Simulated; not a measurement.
# O8Al4Ca2, r2SCAN: a self-consistent calculation at fixed positions

Program: an electronic-structure code (development build), plane waves with its own PAW datasets. The cell is a slab in vacuum. It was generated, and needn't be a real material.

## Input

Lengths are in Å, energies in eV and positions fractional. Keys for the starting density, mixing and convergence are left out.

```yaml
crystal:
  lattice:
    - [5.532293, 0.0, 0.0]
    - [-1.676875, -6.756926, 0.0]
    - [0.0, 0.0, 15.801639]
  atoms:
    - { symbol: O, position: [0.648342, 0.069673, 0.063704] }
    - { symbol: O, position: [0.325656, 0.911556, 0.176308] }
    - { symbol: O, position: [0.14015, 0.077612, 0.062467] }
    - { symbol: O, position: [0.842788, 0.896003, 0.184844] }
    - { symbol: Al, position: [0.340999, 0.889002, 0.05939] }
    - { symbol: Al, position: [0.647269, 0.113531, 0.187635] }
    - { symbol: Ca, position: [0.720556, 0.423415, 0.068765] }
    - { symbol: Ca, position: [0.273234, 0.555866, 0.192212] }
    - { symbol: O, position: [0.556374, 0.679906, 0.061575] }
    - { symbol: O, position: [0.471168, 0.306715, 0.180034] }
    - { symbol: O, position: [0.048617, 0.697774, 0.061478] }
    - { symbol: O, position: [0.926597, 0.285696, 0.183572] }
    - { symbol: Al, position: [0.831299, 0.860235, 0.062918] }
    - { symbol: Al, position: [0.149517, 0.105623, 0.177339] }
kpoints:
  mp_grid: { grid: [4, 3, 1], shift: [0.5, 0.5, 0.0] }
magnetization:
  spin_polarized: false
scf:
  occupations: { method: fermi_dirac, width: 0.0762 }
  lower_state_search: "off"
hamiltonian:
  pseudopotentials: { kind: paw }
  xc: r2scan
basis:
  ecutwfc: 500
```

## Result

- Free energy: -10371.8865 eV per cell, -740.8490 eV per atom (its zero depends on the PAW datasets)
- Energy extrapolated to zero smearing: -10371.8865 eV per cell
- Valence electrons: 80
- k-points at the start of the run: 6
- Spin: not polarised

Electrons near each atom are the smooth valence density's integral over a sphere (radii in Å: O 0.95, Al 1.40, Ca 1.40). The spheres may overlap, only waves up to 11 Å⁻¹ are summed, and the values aren't ionic charges.

| Atom | Electrons |
|---|---|
| O 1 | 5.84 |
| O 2 | 5.87 |
| O 3 | 5.83 |
| O 4 | 5.75 |
| Al 5 | 3.59 |
| Al 6 | 3.68 |
| Ca 7 | 8.62 |
| Ca 8 | 8.41 |
| O 9 | 5.82 |
| O 10 | 5.80 |
| O 11 | 5.82 |
| O 12 | 5.84 |
| Al 13 | 3.84 |
| Al 14 | 3.52 |

Long-wave Fourier components of the smooth valence density, as its integral over the cell times exp(-iG·r), in electrons:

| h k l | d, Å | Re | Im |
|---|---|---|---|
| 0 0 1 | 15.802 | 52.0 | -51.1 |
| 0 0 2 | 7.901 | 0.91 | -53.9 |
| 0 1 0 | 6.757 | 2.83 | 0.37 |
| 0 1 1 | 6.213 | 0.29 | 0.94 |
| 0 1 -1 | 6.213 | 4.45 | 3.63 |
| 1 0 0 | 5.369 | -2.17 | 1.75 |
| 0 0 3 | 5.267 | -19.7 | -20.9 |
| 0 1 2 | 5.135 | 0.68 | 3.10 |
| 0 1 -2 | 5.135 | 1.54 | 7.39 |
| 1 0 1 | 5.084 | -3.82 | 5.99 |
| 1 0 -1 | 5.084 | 0.65 | 3.24 |
| 1 -1 0 | 4.805 | -2.77 | -1.71 |
| 1 -1 1 | 4.597 | 0.55 | -2.86 |
| 1 -1 -1 | 4.597 | -3.97 | -6.84 |

This state isn't known to be the ground state.
